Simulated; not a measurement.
# Pt6Pb2, a composed functional: a self-consistent calculation at fixed positions

Program: an electronic-structure code (development build), plane waves with its own PAW datasets. The cell is a known structure type with other elements put in, then strained and with its atoms displaced. It was generated, and needn't be a real material.

## Input

Lengths are in Å, energies in eV and positions fractional. Keys for the starting density, mixing and convergence are left out.

```yaml
crystal:
  lattice:
    - [-0.036372, -0.028561, 6.526832]
    - [5.403744, -3.71409, 3.250414]
    - [5.411147, 3.673179, -3.308988]
  atoms:
    - { symbol: Pt, position: [0.435271, 9.0e-06, 0.441851] }
    - { symbol: Pt, position: [0.05549, 0.98374, 0.540742] }
    - { symbol: Pt, position: [0.570977, 0.484951, 0.99679] }
    - { symbol: Pt, position: [0.071447, 0.512944, 0.044308] }
    - { symbol: Pb, position: [0.478551, 0.015282, 0.968346] }
    - { symbol: Pt, position: [0.519151, 0.471896, 0.529653] }
    - { symbol: Pt, position: [0.995838, 0.49264, 0.47694] }
    - { symbol: Pb, position: [0.01587, 0.985066, 0.986946] }
kpoints:
  mp_grid: { grid: [4, 3, 3], shift: [0.5, 0.0, 0.5] }
magnetization:
  spin_polarized: false
scf:
  occupations: { method: fermi_dirac, width: 0.0427 }
  lower_state_search: "off"
hamiltonian:
  pseudopotentials: { kind: paw }
  xc:
    exchange: { pbe: { weight: 1.0, kappa: 0.804, mu: 0.1303 } }
    correlation: pbesol
basis:
  ecutwfc: 420
```

## Result

- Free energy: -97889.5139 eV per cell, -12236.1892 eV per atom (its zero depends on the PAW datasets)
- Energy extrapolated to zero smearing: -97889.4710 eV per cell
- Valence electrons: 136
- k-points at the start of the run: 18
- Spin: not polarised

Electrons near each atom are the smooth valence density's integral over a sphere (radii in Å: Pt 1.40, Pb 1.40). The spheres may overlap, only waves up to 11 Å⁻¹ are summed, and the values aren't ionic charges.

| Atom | Electrons |
|---|---|
| Pt 1 | 16.46 |
| Pt 2 | 16.46 |
| Pt 3 | 16.42 |
| Pt 4 | 16.44 |
| Pb 5 | 11.76 |
| Pt 6 | 16.39 |
| Pt 7 | 16.39 |
| Pb 8 | 11.78 |

Long-wave Fourier components of the smooth valence density, as its integral over the cell times exp(-iG·r), in electrons:

| h k l | d, Å | Re | Im |
|---|---|---|---|
| 0 1 0 | 6.106 | -8.25 | -2.12 |
| 0 0 1 | 6.062 | -7.32 | -1.77 |
| 1 0 -1 | 5.615 | 1.41 | 7.93 |
| 1 1 0 | 5.561 | 2.01 | -8.15 |
| 0 1 1 | 5.407 | -6.65 | 6.36 |
| 1 1 -1 | 4.904 | -0.05 | -5.06 |
| 1 0 0 | 4.861 | 0.45 | -11.2 |
| 0 1 -1 | 3.679 | -7.00 | -2.54 |
| 1 -1 -1 | 3.639 | -2.06 | -6.00 |
| 1 0 -2 | 3.638 | 1.86 | 6.93 |
| 1 2 0 | 3.627 | -0.73 | -11.1 |
| 1 1 1 | 3.591 | 1.26 | 22.7 |
| 2 1 -1 | 3.263 | 0.78 | 14.0 |
| 0 2 1 | 3.247 | -7.55 | -8.56 |

This state isn't known to be the ground state.
